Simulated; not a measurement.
# Sn2LaNi2, a composed functional: a self-consistent calculation at fixed positions

Program: an electronic-structure code (development build), plane waves with its own PAW datasets. The cell is strained, with displaced atoms. It was generated, and needn't be a real material.

## Input

Lengths are in Å, energies in eV and positions fractional. Keys for the starting density, mixing and convergence are left out.

```yaml
crystal:
  lattice:
    - [0.013985, 4.336745, 0.017304]
    - [4.364604, 0.013985, 0.000642]
    - [2.188561, 2.155602, -4.922104]
  atoms:
    - { symbol: Sn, position: [0.363927, 0.391697, 0.191623] }
    - { symbol: Sn, position: [0.601735, 0.589776, 0.764788] }
    - { symbol: La, position: [0.948718, 0.009198, 0.998507] }
    - { symbol: Ni, position: [0.738898, 0.30422, 0.441963] }
    - { symbol: Ni, position: [0.232551, 0.718529, 0.514535] }
kpoints:
  mp_grid: { grid: [3, 3, 2], shift: [0, 0, 0] }
magnetization:
  spin_polarized: false
scf:
  occupations: { method: cold, width: 0.0573 }
hamiltonian:
  pseudopotentials: { kind: paw }
  xc: { preset: r2scan0, exx: 0.246 }
basis:
  ecutwfc: 500
```

## Result

The hybrid ran on the mesh above. Its free energy and density were then corrected to a 5×5×4 mesh, by adding the change that an r2SCAN run showed between the two meshes.

- Free energy: -30024.6469 eV per cell, -6004.9294 eV per atom (its zero depends on the PAW datasets)
- Valence electrons: 75
- k-points at the start of the run: 10
- Spin: not polarised

Electrons near each atom are the smooth valence density's integral over a sphere (radii in Å: Sn 1.40, La 1.40, Ni 1.38). The spheres may overlap, only waves up to 11 Å⁻¹ are summed, and the values aren't ionic charges.

| Atom | Electrons |
|---|---|
| Sn 1 | 13.04 |
| Sn 2 | 13.04 |
| La 3 | 8.24 |
| Ni 4 | 17.79 |
| Ni 5 | 17.75 |

Long-wave Fourier components of the smooth valence density, as its integral over the cell times exp(-iG·r), in electrons:

| h k l | d, Å | Re | Im |
|---|---|---|---|
| 0 0 1 | 4.931 | -19.0 | -3.55 |
| 0 1 0 | 3.991 | -18.6 | -0.72 |
| 0 1 1 | 3.991 | -7.71 | -3.16 |
| 1 0 0 | 3.982 | -8.44 | 0.35 |
| 1 0 1 | 3.958 | -4.36 | -0.68 |
| 1 1 1 | 3.086 | -7.53 | 1.84 |
| 1 -1 0 | 3.066 | -6.29 | -2.00 |
| 1 0 -1 | 2.630 | 3.63 | 1.04 |
| 0 1 -1 | 2.626 | 20.4 | -3.17 |
| 0 1 2 | 2.626 | 14.0 | 3.03 |
| 1 1 0 | 2.623 | 30.3 | 1.70 |
| 1 -1 -1 | 2.610 | 29.8 | 1.56 |
| 1 0 2 | 2.610 | -2.64 | -0.97 |
| 1 1 2 | 2.609 | 30.3 | 9.63 |

This state isn't known to be the ground state.
